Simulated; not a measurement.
# C6Al4Zr3, PBE: a self-consistent calculation at fixed positions

Program: an electronic-structure code (development build), plane waves with its own PAW datasets. The cell is strained, with displaced atoms. It was generated, and needn't be a real material.

## Input

Lengths are in Å, energies in eV and positions fractional. Keys for the starting density, mixing and convergence are left out.

```yaml
crystal:
  lattice:
    - [1.711104, 2.922756, -0.040628]
    - [-1.758459, 2.950096, -0.033571]
    - [-0.018938, -2.168396, 16.146311]
  atoms:
    - { symbol: C, position: [0.003156, 0.016663, 0.999375] }
    - { symbol: Al, position: [0.527986, 0.541679, 0.608877] }
    - { symbol: C, position: [0.398458, 0.390248, 0.164899] }
    - { symbol: Zr, position: [0.928943, 0.922848, 0.751872] }
    - { symbol: C, position: [0.213849, 0.233698, 0.658168] }
    - { symbol: Al, position: [0.428455, 0.457183, 0.347239] }
    - { symbol: C, position: [0.605463, 0.604966, 0.825912] }
    - { symbol: C, position: [0.488195, 0.52228, 0.494053] }
    - { symbol: Al, position: [0.076582, 0.06765, 0.21936] }
    - { symbol: C, position: [0.075918, 0.140049, 0.333149] }
    - { symbol: Al, position: [0.15877, 0.158016, 0.469932] }
    - { symbol: Zr, position: [0.29087, 0.319033, 0.915497] }
    - { symbol: Zr, position: [0.691109, 0.706239, 0.076922] }
kpoints:
  mp_grid: { grid: [6, 6, 2], shift: [0.5, 0.5, 0.5] }
magnetization:
  spin_polarized: false
scf:
  occupations: { method: fermi_dirac }
  lower_state_search: "off"
hamiltonian:
  pseudopotentials: { kind: paw }
  xc: pbe
basis:
  ecutwfc: 420
```

## Result

- Free energy: -16212.0969 eV per cell, -1247.0844 eV per atom (its zero depends on the PAW datasets)
- Energy extrapolated to zero smearing: -16212.0523 eV per cell
- Valence electrons: 72
- k-points at the start of the run: 36
- Spin: not polarised

Electrons near each atom are the smooth valence density's integral over a sphere (radii in Å: C 1.06, Al 1.40, Zr 1.40). The spheres may overlap, only waves up to 11 Å⁻¹ are summed, and the values aren't ionic charges.

| Atom | Electrons |
|---|---|
| C 1 | 3.80 |
| Al 2 | 2.82 |
| C 3 | 3.78 |
| Zr 4 | 10.17 |
| C 5 | 3.77 |
| Al 6 | 2.81 |
| C 7 | 3.79 |
| C 8 | 4.03 |
| Al 9 | 2.82 |
| C 10 | 4.12 |
| Al 11 | 2.76 |
| Zr 12 | 10.12 |
| Zr 13 | 10.18 |

Long-wave Fourier components of the smooth valence density, as its integral over the cell times exp(-iG·r), in electrons:

| h k l | d, Å | Re | Im |
|---|---|---|---|
| 0 0 1 | 16.117 | 14.1 | 8.14 |
| 0 0 2 | 8.059 | 0.43 | 0.61 |
| 0 0 3 | 5.372 | 0.66 | -7.97 |
| 0 0 4 | 4.029 | 0.59 | -0.93 |
| 0 0 5 | 3.224 | -8.58 | 4.56 |
| 0 1 0 | 3.000 | -1.16 | -1.99 |
| 0 1 -1 | 2.988 | -0.67 | -0.72 |
| 1 0 0 | 2.957 | 0.30 | -2.18 |
| 1 0 -1 | 2.950 | -1.78 | -1.33 |
| 1 1 -1 | 2.935 | -1.14 | 1.47 |
| 0 1 1 | 2.913 | -1.04 | 5.29 |
| 1 1 0 | 2.905 | -0.49 | 0.50 |
| 0 1 -2 | 2.880 | -12.2 | -0.56 |
| 1 1 -2 | 2.869 | -2.49 | -5.94 |

This state isn't known to be the ground state.
